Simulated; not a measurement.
# TlLa3, LDA: a self-consistent calculation at fixed positions

Program: an electronic-structure code (development build), plane waves with its own PAW datasets. The cell is disordered. It was generated, and needn't be a real material.

## Input

Lengths are in Å, energies in eV and positions fractional. Keys for the starting density, mixing and convergence are left out.

```yaml
crystal:
  lattice:
    - [5.046091, -0.018769, 0.583008]
    - [-0.727257, 5.594621, 0.433745]
    - [0.854876, 0.145875, 4.768051]
  atoms:
    - { symbol: Tl, position: [0.177323, 0.524681, 0.213285] }
    - { symbol: La, position: [0.753748, 0.427817, 0.840587] }
    - { symbol: La, position: [0.997843, 0.013492, 0.205787] }
    - { symbol: La, position: [0.367037, 0.809121, 0.62504] }
kpoints:
  mp_grid: { grid: [4, 3, 4], shift: [0.5, 0.0, 0.0] }
magnetization:
  spin_polarized: false
scf:
  occupations: { method: fermi_dirac }
  lower_state_search: "off"
hamiltonian:
  pseudopotentials: { kind: paw }
  xc: lda
basis:
  ecutwfc: 420
```

## Result

- Free energy: -29374.1793 eV per cell, -7343.5448 eV per atom (its zero depends on the PAW datasets)
- Energy extrapolated to zero smearing: -29374.0779 eV per cell
- Valence electrons: 46
- k-points at the start of the run: 24
- Spin: not polarised

Electrons near each atom are the smooth valence density's integral over a sphere (radii in Å: Tl 1.40, La 1.40). The spheres may overlap, only waves up to 11 Å⁻¹ are summed, and the values aren't ionic charges.

| Atom | Electrons |
|---|---|
| Tl 1 | 11.69 |
| La 2 | 8.29 |
| La 3 | 8.40 |
| La 4 | 8.42 |

Long-wave Fourier components of the smooth valence density, as its integral over the cell times exp(-iG·r), in electrons:

| h k l | d, Å | Re | Im |
|---|---|---|---|
| 0 1 0 | 5.572 | -6.89 | 4.94 |
| 1 0 0 | 4.807 | 6.96 | -7.07 |
| 0 0 1 | 4.605 | 2.96 | -5.47 |
| 1 0 1 | 3.978 | -4.21 | -7.70 |
| 1 -1 0 | 3.952 | -7.40 | 4.76 |
| 0 1 1 | 3.788 | -5.37 | -4.69 |
| 1 1 0 | 3.392 | 6.64 | -1.49 |
| 0 1 -1 | 3.352 | -3.31 | -4.62 |
| 1 -1 1 | 3.268 | 10.8 | -6.66 |
| 1 1 1 | 3.208 | 13.0 | 2.94 |
| 1 0 -1 | 2.915 | 10.5 | 10.8 |
| 1 -1 -1 | 2.787 | -5.52 | 2.17 |
| 0 2 0 | 2.786 | 8.91 | 2.70 |
| 1 -2 0 | 2.589 | 9.22 | 1.33 |

This state isn't known to be the ground state.
